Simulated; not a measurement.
# MnF2, a composed functional: a self-consistent calculation at fixed positions

Program: an electronic-structure code (development build), plane waves with its own PAW datasets. The cell is a known structure type with other elements put in, at an estimated volume. It was generated, and needn't be a real material.

## Input

Lengths are in Å, energies in eV and positions fractional. Keys for the starting density, mixing and convergence are left out.

```yaml
crystal:
  lattice:
    - [0.0, 2.481462, 2.481462]
    - [2.481462, 0.0, 2.481462]
    - [2.481462, 2.481462, 0.0]
  atoms:
    - { symbol: Mn, position: [0.0, 0.0, 0.0], spin: 4.5 }
    - { symbol: F, position: [0.25, 0.25, 0.25] }
    - { symbol: F, position: [0.75, 0.75, 0.75] }
kpoints:
  mp_grid: { grid: [4, 4, 4], shift: [0, 0, 0] }
magnetization:
  spin_polarized: true
scf:
  occupations: { method: fermi_dirac, width: 0.0115 }
hamiltonian:
  pseudopotentials: { kind: paw }
  xc: { exchange: pbesol, correlation: pbesol, exx: { coeff: 0.399 } }
basis:
  ecutwfc: 420
```

## Result

The hybrid ran on the mesh above. Its free energy and density were then corrected to a 6×6×6 mesh, by adding the change that a PBEsol run showed between the two meshes.

- Free energy: -5493.2090 eV per cell, -1831.0697 eV per atom (its zero depends on the PAW datasets)
- Valence electrons: 29
- k-points at the start of the run: 8
- Spin: collinear
- Total spin moment of the cell: about 5.0 μB

Electrons near each atom are the smooth valence density's integral over a sphere (radii in Å: Mn 1.40, F 0.96). The spheres may overlap, only waves up to 11 Å⁻¹ are summed, and the values aren't ionic charges. The spin moments are the program's own, from other spheres that don't overlap.

| Atom | Electrons | Spin moment, μB |
|---|---|---|
| Mn 1 | 14.19 | 4.35 |
| F 2 | 6.84 | 0.09 |
| F 3 | 6.84 | 0.09 |

Long-wave Fourier components of the smooth valence density, as its integral over the cell times exp(-iG·r), in electrons:

| h k l | d, Å | Re | Im |
|---|---|---|---|
| 0 0 1 | 2.865 | 10.1 | 0.00 |
| 0 1 0 | 2.865 | 10.1 | 0.00 |
| 1 0 0 | 2.865 | 10.1 | 0.00 |
| 1 1 1 | 2.865 | 10.1 | 0.00 |
| 0 1 1 | 2.482 | -0.67 | 0.00 |
| 1 0 1 | 2.482 | -0.67 | 0.00 |
| 1 1 0 | 2.482 | -0.67 | 0.00 |
| 0 1 -1 | 1.755 | 13.5 | 0.00 |
| 1 0 -1 | 1.755 | 13.5 | 0.00 |
| 1 1 2 | 1.755 | 13.5 | 0.00 |
| 1 2 1 | 1.755 | 13.5 | 0.00 |
| 1 -1 0 | 1.755 | 13.5 | 0.00 |
| 2 1 1 | 1.755 | 13.5 | 0.00 |
| 0 1 2 | 1.496 | 5.34 | 0.00 |

This state isn't known to be the ground state.
